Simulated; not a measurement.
# O6CoReSr2, r2SCAN +U: a self-consistent calculation at fixed positions

Program: an electronic-structure code (development build), plane waves with its own PAW datasets. The cell matches entry 4031263 of the Crystallography Open Database, at 1.018 times its volume per atom.

## Input

Lengths are in Å, energies in eV and positions fractional. Keys for the starting density, mixing and convergence are left out.

```yaml
crystal:
  lattice:
    - [-2.79801733, 2.79801733, 3.99933753]
    - [2.79801733, -2.79801733, 3.99933753]
    - [2.79801733, 2.79801733, -3.99933753]
  atoms:
    - { symbol: O, position: [0.2282, 0.2897, 0.5179] }
    - { symbol: O, position: [0.2897, 0.7718, 0.0615] }
    - { symbol: O, position: [0.7718, 0.7103, 0.4821] }
    - { symbol: O, position: [0.7103, 0.2282, 0.9385] }
    - { symbol: Co, position: [0.0, 0.0, 0.0], spin: 3.0 }
    - { symbol: Re, position: [0.5, 0.5, 0.0], spin: -2.0 }
    - { symbol: Sr, position: [0.75, 0.25, 0.5] }
    - { symbol: Sr, position: [0.25, 0.75, 0.5] }
    - { symbol: O, position: [0.2575, 0.2575, 0.0] }
    - { symbol: O, position: [0.7425, 0.7425, 0.0] }
kpoints:
  mp_grid: { grid: [4, 4, 5], shift: [0.5, 0.5, 0.0] }
magnetization:
  spin_polarized: true
scf:
  occupations: { method: fermi_dirac }
hamiltonian:
  pseudopotentials: { kind: paw }
  xc: r2scan
  hubbard:
    projectors: all-electron-ortho-atomic
    sites: [{ species: Co, l: d, u: 3.82, j: 0.58 }]
basis:
  ecutwfc: 500
```

## Result

- Free energy: -26541.3877 eV per cell, -2654.1388 eV per atom (its zero depends on the PAW datasets)
- Energy extrapolated to zero smearing: -26541.3357 eV per cell
- Valence electrons: 88
- k-points at the start of the run: 40
- Spin: collinear
- Total spin moment of the cell: about 2.0 μB

Electrons near each atom are the smooth valence density's integral over a sphere (radii in Å: O 0.95, Co 1.39, Re 1.40, Sr 1.40). The spheres may overlap, only waves up to 11 Å⁻¹ are summed, and the values aren't ionic charges. The spin moments are the program's own, from other spheres that don't overlap.

| Atom | Electrons | Spin moment, μB |
|---|---|---|
| O 1 | 5.78 | 0.01 |
| O 2 | 5.78 | 0.01 |
| O 3 | 5.78 | 0.01 |
| O 4 | 5.78 | 0.01 |
| Co 5 | 16.55 | 2.61 |
| Re 6 | 14.59 | -0.43 |
| Sr 7 | 8.02 | -0.01 |
| Sr 8 | 8.02 | -0.01 |
| O 9 | 5.77 | 0.01 |
| O 10 | 5.77 | 0.01 |

Eigenvalues of the Hubbard occupation matrices (spin up; spin down):

- Co 5 3d: 0.99 0.99 0.99 0.99 1.00; 0.07 0.10 0.10 0.98 0.98

Long-wave Fourier components of the smooth valence density, as its integral over the cell times exp(-iG·r), in electrons:

| h k l | d, Å | Re | Im |
|---|---|---|---|
| 0 1 0 | 4.585 | 1.81 | 0.00 |
| 0 1 -1 | 4.585 | 1.83 | 0.00 |
| 1 0 0 | 4.585 | 1.82 | 0.00 |
| 1 0 -1 | 4.585 | 1.81 | 0.00 |
| 1 1 -1 | 3.999 | 22.2 | 0.00 |
| 0 0 1 | 3.957 | 21.4 | 0.00 |
| 1 -1 0 | 3.957 | 21.4 | 0.00 |
| 0 2 -1 | 2.813 | 18.8 | 0.00 |
| 1 1 0 | 2.813 | 18.8 | 0.00 |
| 1 1 -2 | 2.813 | 18.8 | 0.00 |
| 2 0 -1 | 2.813 | 18.8 | 0.00 |
| 1 -1 1 | 2.798 | 20.6 | 0.00 |
| 1 -1 -1 | 2.798 | 20.6 | 0.00 |
| 1 2 -2 | 2.407 | 5.15 | 0.00 |

This state isn't known to be the ground state.
